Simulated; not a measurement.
# Se8N8C8Ca4, BLYP: a self-consistent calculation at fixed positions

Program: an electronic-structure code (development build), plane waves with its own PAW datasets. The cell is a slab in vacuum. It was generated, and needn't be a real material.

## Input

Lengths are in Å, energies in eV and positions fractional. Keys for the starting density, mixing and convergence are left out.

```yaml
crystal:
  lattice:
    - [5.987902, 0.0, 0.0]
    - [2.442734, -9.83045, 0.0]
    - [0.0, 0.0, 25.49679292]
  atoms:
    - { symbol: Se, position: [0.798407, 0.360403, 0.34221522] }
    - { symbol: Se, position: [0.006991, 0.676794, 0.51854297] }
    - { symbol: Se, position: [0.296882, 0.39585, 0.43962006] }
    - { symbol: Se, position: [0.542903, 0.702626, 0.62019526] }
    - { symbol: Se, position: [0.265554, 0.69052, 0.33337526] }
    - { symbol: Se, position: [0.533959, 0.017695, 0.50803455] }
    - { symbol: Se, position: [0.962483, 0.990167, 0.40925883] }
    - { symbol: Se, position: [0.205811, 0.304614, 0.59169325] }
    - { symbol: "N", position: [0.851884, 0.683235, 0.39286672] }
    - { symbol: "N", position: [0.111276, 0.986831, 0.5682975] }
    - { symbol: "N", position: [0.864815, 0.227929, 0.47759278] }
    - { symbol: "N", position: [0.127646, 0.537668, 0.65505149] }
    - { symbol: "N", position: [0.418376, 0.704497, 0.46339816] }
    - { symbol: "N", position: [0.676418, 0.012341, 0.64251854] }
    - { symbol: "N", position: [0.41763, 0.149636, 0.38162496] }
    - { symbol: "N", position: [0.649788, 0.474908, 0.55459375] }
    - { symbol: C, position: [0.048435, 0.681586, 0.3653278] }
    - { symbol: C, position: [0.262887, 0.998003, 0.54105446] }
    - { symbol: C, position: [0.92274, 0.126984, 0.44587933] }
    - { symbol: C, position: [0.153592, 0.442776, 0.62830611] }
    - { symbol: C, position: [0.257895, 0.694592, 0.48819615] }
    - { symbol: C, position: [0.501171, 0.013936, 0.66662474] }
    - { symbol: C, position: [0.375056, 0.249809, 0.4041746] }
    - { symbol: C, position: [0.58947, 0.57492, 0.58240735] }
    - { symbol: Ca, position: [0.788454, 0.478992, 0.45577055] }
    - { symbol: Ca, position: [0.001377, 0.801529, 0.6288114] }
    - { symbol: Ca, position: [0.517764, 0.886872, 0.40224163] }
    - { symbol: Ca, position: [0.748641, 0.203636, 0.5769662] }
kpoints:
  mp_grid: { grid: [3, 2, 1], shift: [0.5, 0.5, 0.0] }
magnetization:
  spin_polarized: false
scf:
  occupations: { method: fermi_dirac }
  lower_state_search: "off"
hamiltonian:
  pseudopotentials: { kind: paw }
  xc: blyp
efield:
  axis: 3
  dipole_correction: true
basis:
  ecutwfc: 420
```

## Result

- Free energy: -56231.1424 eV per cell, -2008.2551 eV per atom (its zero depends on the PAW datasets)
- Energy extrapolated to zero smearing: -56230.9550 eV per cell
- Valence electrons: 240
- k-points at the start of the run: 3
- Spin: not polarised

Electrons near each atom are the smooth valence density's integral over a sphere (radii in Å: Se 1.40, N 1.02, C 1.06, Ca 1.40). The spheres may overlap, only waves up to 11 Å⁻¹ are summed, and the values aren't ionic charges.

| Atom | Electrons |
|---|---|
| Se 1 | 14.59 |
| Se 2 | 15.40 |
| Se 3 | 15.44 |
| Se 4 | 15.72 |
| Se 5 | 15.69 |
| Se 6 | 15.16 |
| Se 7 | 15.57 |
| Se 8 | 15.58 |
| N 9 | 4.94 |
| N 10 | 5.33 |
| N 11 | 5.09 |
| N 12 | 5.33 |
| N 13 | 5.32 |
| N 14 | 5.26 |
| N 15 | 5.37 |
| N 16 | 5.23 |
| C 17 | 4.56 |
| C 18 | 4.63 |
| C 19 | 4.58 |
| C 20 | 5.03 |
| C 21 | 4.80 |
| C 22 | 4.26 |
| C 23 | 5.00 |
| C 24 | 4.95 |
| Ca 25 | 8.35 |
| Ca 26 | 8.29 |
| Ca 27 | 8.33 |
| Ca 28 | 8.29 |

Long-wave Fourier components of the smooth valence density, as its integral over the cell times exp(-iG·r), in electrons:

| h k l | d, Å | Re | Im |
|---|---|---|---|
| 0 0 1 | 25.497 | -192 | -10.1 |
| 0 0 2 | 12.748 | 83.6 | 9.44 |
| 0 1 0 | 9.831 | -9.46 | 12.1 |
| 0 1 1 | 9.172 | 0.89 | -0.68 |
| 0 1 -1 | 9.172 | 7.21 | -11.6 |
| 0 0 3 | 8.499 | 15.0 | 0.01 |
| 0 1 2 | 7.785 | 11.9 | -7.41 |
| 0 1 -2 | 7.785 | 1.05 | -4.10 |
| 0 1 3 | 6.429 | -15.9 | 2.90 |
| 0 1 -3 | 6.429 | -5.96 | 19.8 |
| 0 0 4 | 6.374 | -52.9 | -5.67 |
| 1 0 0 | 5.811 | 3.65 | -7.08 |
| 1 0 1 | 5.666 | -2.71 | -2.32 |
| 1 0 -1 | 5.666 | -3.05 | 11.6 |

This state isn't known to be the ground state.
